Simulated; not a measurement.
# NaMnZr2Se11, revPBE: a self-consistent calculation at fixed positions

Program: an electronic-structure code (development build), plane waves with its own PAW datasets. The cell is a known structure type with other elements put in, then strained and with its atoms displaced. It was generated, and needn't be a real material.

## Input

Lengths are in Å, energies in eV and positions fractional. Keys for the starting density, mixing and convergence are left out.

```yaml
crystal:
  lattice:
    - [5.452073, 4.240026, -0.037382]
    - [5.517736, -4.328522, -0.056062]
    - [4.195053, -0.052483, -8.477025]
  atoms:
    - { symbol: Na, position: [0.995779, 0.004674, 0.993109] }
    - { symbol: Mn, position: [0.001498, 0.992816, 0.507621] }
    - { symbol: Zr, position: [0.505439, 0.489395, 0.770301] }
    - { symbol: Zr, position: [0.490845, 0.49895, 0.23252] }
    - { symbol: Se, position: [0.486276, 0.496676, 0.513213] }
    - { symbol: Se, position: [0.331621, 0.676577, 0.005227] }
    - { symbol: Se, position: [0.670266, 0.336326, 0.993282] }
    - { symbol: Se, position: [0.244679, 0.245065, 0.359545] }
    - { symbol: Se, position: [0.739281, 0.745809, 0.646821] }
    - { symbol: Se, position: [0.261231, 0.264277, 0.899685] }
    - { symbol: Se, position: [0.730764, 0.733683, 0.120544] }
    - { symbol: Se, position: [0.218369, 0.796182, 0.691931] }
    - { symbol: Se, position: [0.204538, 0.775625, 0.306436] }
    - { symbol: Se, position: [0.773323, 0.204134, 0.313604] }
    - { symbol: Se, position: [0.808569, 0.222821, 0.694264] }
kpoints:
  mp_grid: { grid: [3, 3, 2], shift: [0.5, 0.5, 0.5] }
magnetization:
  spin_polarized: false
scf:
  occupations: { method: fermi_dirac, width: 0.0153 }
  lower_state_search: "off"
hamiltonian:
  pseudopotentials: { kind: paw }
  xc: revpbe
basis:
  ecutwfc: 420
```

## Result

- Free energy: -73975.0058 eV per cell, -4931.6671 eV per atom (its zero depends on the PAW datasets)
- Energy extrapolated to zero smearing: -73974.9976 eV per cell
- Valence electrons: 224
- k-points at the start of the run: 9
- Spin: not polarised

Electrons near each atom are the smooth valence density's integral over a sphere (radii in Å: Na 1.40, Mn 1.40, Zr 1.40, Se 1.40). The spheres may overlap, only waves up to 11 Å⁻¹ are summed, and the values aren't ionic charges.

| Atom | Electrons |
|---|---|
| Na 1 | 8.40 |
| Mn 2 | 14.36 |
| Zr 3 | 10.69 |
| Zr 4 | 10.60 |
| Se 5 | 14.95 |
| Se 6 | 14.99 |
| Se 7 | 15.03 |
| Se 8 | 14.96 |
| Se 9 | 14.95 |
| Se 10 | 15.06 |
| Se 11 | 15.03 |
| Se 12 | 14.87 |
| Se 13 | 14.90 |
| Se 14 | 14.86 |
| Se 15 | 14.90 |

Long-wave Fourier components of the smooth valence density, as its integral over the cell times exp(-iG·r), in electrons:

| h k l | d, Å | Re | Im |
|---|---|---|---|
| 0 0 1 | 8.441 | -5.12 | 1.53 |
| 0 1 0 | 6.486 | -16.4 | -0.13 |
| 1 0 0 | 6.409 | -15.7 | -1.64 |
| 0 1 1 | 6.112 | -15.7 | -0.87 |
| 1 0 1 | 6.021 | -19.4 | 1.53 |
| 1 1 1 | 5.428 | -8.40 | 1.05 |
| 1 1 0 | 4.895 | 78.5 | -1.81 |
| 0 1 -1 | 4.525 | -11.3 | 0.02 |
| 1 0 -1 | 4.509 | -8.12 | -0.40 |
| 1 1 2 | 4.295 | -4.13 | -0.12 |
| 1 -1 0 | 4.284 | 40.9 | 1.19 |
| 0 0 2 | 4.221 | 2.70 | -1.76 |
| 0 1 2 | 4.158 | 53.5 | -1.38 |
| 1 0 2 | 4.121 | 46.1 | -2.08 |

This state isn't known to be the ground state.
